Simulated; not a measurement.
# Sb4Te2Se4, a composed functional: a self-consistent calculation at fixed positions

Program: an electronic-structure code (development build), plane waves with its own PAW datasets. The cell is disordered. It was generated, and needn't be a real material.

## Input

Lengths are in Å, energies in eV and positions fractional. Keys for the starting density, mixing and convergence are left out.

```yaml
crystal:
  lattice:
    - [6.606447, -0.68849, 0.033695]
    - [-0.755782, 6.150611, 1.059406]
    - [-0.808891, 0.370086, 8.207723]
  atoms:
    - { symbol: Sb, position: [0.227002, 0.459318, 0.870072] }
    - { symbol: Sb, position: [0.727465, 0.333695, 0.369746] }
    - { symbol: Sb, position: [0.738093, 0.434553, 0.731495] }
    - { symbol: Sb, position: [0.219507, 0.388121, 0.282569] }
    - { symbol: Te, position: [0.075443, 0.747447, 0.472357] }
    - { symbol: Te, position: [0.712509, 0.700607, 0.022401] }
    - { symbol: Se, position: [0.309565, 0.092138, 0.689349] }
    - { symbol: Se, position: [0.557193, 0.837448, 0.534806] }
    - { symbol: Se, position: [0.605299, 0.141655, 0.058743] }
    - { symbol: Se, position: [0.159837, 0.962117, 0.097668] }
kpoints:
  mp_grid: { grid: [3, 3, 3], shift: [0.5, 0.0, 0.0] }
magnetization:
  spin_polarized: false
scf:
  occupations: { method: gaussian, width: 0.0629 }
  lower_state_search: "off"
hamiltonian:
  pseudopotentials: { kind: paw }
  xc: { exchange: { pbe: 0.33, slater: 0.67 }, correlation: pbe }
basis:
  ecutwfc: 420
```

## Result

- Free energy: -60598.9953 eV per cell, -6059.8995 eV per atom (its zero depends on the PAW datasets)
- Energy extrapolated to zero smearing: -60598.9857 eV per cell
- Valence electrons: 156
- k-points at the start of the run: 14
- Spin: not polarised

Electrons near each atom are the smooth valence density's integral over a sphere (radii in Å: Sb 1.40, Te 1.40, Se 1.40). The spheres may overlap, only waves up to 11 Å⁻¹ are summed, and the values aren't ionic charges.

| Atom | Electrons |
|---|---|
| Sb 1 | 12.76 |
| Sb 2 | 12.81 |
| Sb 3 | 12.81 |
| Sb 4 | 12.74 |
| Te 5 | 13.85 |
| Te 6 | 13.83 |
| Se 7 | 14.59 |
| Se 8 | 14.63 |
| Se 9 | 14.65 |
| Se 10 | 14.58 |

Long-wave Fourier components of the smooth valence density, as the integral over the cell of the density times exp(-iG·r), in electrons:

| h k l | d, Å | Re | Im |
|---|---|---|---|
| 0 0 1 | 8.037 | 1.75 | -1.25 |
| 1 0 0 | 6.471 | -11.9 | -4.33 |
| 0 1 0 | 5.999 | -2.08 | -4.26 |
| 0 1 1 | 5.372 | 1.45 | -13.5 |
| 1 0 -1 | 5.169 | -3.81 | 11.4 |
| 1 -1 0 | 4.931 | -8.06 | -24.4 |
| 1 0 1 | 4.921 | 0.03 | -8.52 |
| 1 -1 -1 | 4.660 | 11.1 | -1.02 |
| 0 1 -1 | 4.390 | 4.85 | -5.28 |
| 0 0 2 | 4.019 | 16.0 | -10.5 |
| 1 1 0 | 4.009 | -13.7 | -3.84 |
| 1 -1 1 | 3.858 | 20.8 | 1.81 |
| 1 1 1 | 3.753 | 12.1 | -5.23 |
| 0 1 2 | 3.715 | 30.1 | -1.85 |

This state isn't known to be the ground state.
